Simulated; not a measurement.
# NiTi3O7, LDA: a self-consistent calculation at fixed positions

Program: an electronic-structure code (development build), plane waves with its own PAW datasets. The cell is a known structure type with other elements put in, at an estimated volume. It was generated, and needn't be a real material.

## Input

Lengths are in Å, energies in eV and positions fractional. Keys for the starting density, mixing and convergence are left out.

```yaml
crystal:
  lattice:
    - [0.0, 2.71992401, 0.0]
    - [4.94018131, -1.35996201, 2.97601201]
    - [4.94018131, 1.35996201, -2.97601201]
  atoms:
    - { symbol: Ni, position: [0.665, 0.665, 0.335] }
    - { symbol: Ti, position: [0.705, 0.205, 0.795] }
    - { symbol: Ti, position: [0.896, 0.1288, 0.3368] }
    - { symbol: Ti, position: [0.896, 0.6632, 0.8712] }
    - { symbol: O, position: [0.987, 0.987, 0.013] }
    - { symbol: O, position: [0.607, 0.9083, 0.6943] }
    - { symbol: O, position: [0.607, 0.3057, 0.0917] }
    - { symbol: O, position: [0.223, 0.874, 0.428] }
    - { symbol: O, position: [0.223, 0.572, 0.126] }
    - { symbol: O, position: [0.386, 0.271, 0.499] }
    - { symbol: O, position: [0.386, 0.501, 0.729] }
kpoints:
  mp_grid: { grid: [7, 4, 4], shift: [0.5, 0.5, 0.5] }
magnetization:
  spin_polarized: false
scf:
  occupations: { method: fermi_dirac }
  lower_state_search: "off"
hamiltonian:
  pseudopotentials: { kind: paw }
  xc: lda
basis:
  ecutwfc: 420
```

## Result

- Free energy: -17017.9408 eV per cell, -1547.0855 eV per atom (its zero depends on the PAW datasets)
- Energy extrapolated to zero smearing: -17017.8247 eV per cell
- Valence electrons: 96
- k-points at the start of the run: 36
- Spin: not polarised

Electrons near each atom are the smooth valence density's integral over a sphere (radii in Å: Ni 1.38, Ti 1.40, O 0.95). The spheres may overlap, only waves up to 11 Å⁻¹ are summed, and the values aren't ionic charges.

| Atom | Electrons |
|---|---|
| Ni 1 | 18.45 |
| Ti 2 | 12.39 |
| Ti 3 | 13.12 |
| Ti 4 | 13.12 |
| O 5 | 5.83 |
| O 6 | 5.97 |
| O 7 | 5.97 |
| O 8 | 5.85 |
| O 9 | 5.85 |
| O 10 | 5.82 |
| O 11 | 5.82 |

Long-wave Fourier components of the smooth valence density, as its integral over the cell times exp(-iG·r), in electrons:

| h k l | d, Å | Re | Im |
|---|---|---|---|
| 0 0 1 | 5.098 | -2.87 | -4.94 |
| 0 1 0 | 5.098 | -2.87 | 4.94 |
| 0 1 1 | 4.940 | 1.38 | 0.00 |
| 0 1 -1 | 2.976 | -9.56 | -3.94 |
| 0 1 2 | 2.882 | -4.58 | -1.81 |
| 0 2 1 | 2.882 | -4.58 | 1.81 |
| 1 0 1 | 2.622 | 10.4 | 0.00 |
| 1 -1 0 | 2.622 | 10.4 | 0.00 |
| 0 0 2 | 2.549 | -9.50 | 17.5 |
| 0 2 0 | 2.549 | -9.50 | -17.5 |
| 1 0 0 | 2.474 | -5.00 | 16.2 |
| 1 -1 1 | 2.474 | -5.00 | -16.2 |
| 0 2 2 | 2.470 | 21.9 | 0.00 |
| 1 0 2 | 2.212 | -8.96 | -6.91 |

This state isn't known to be the ground state.
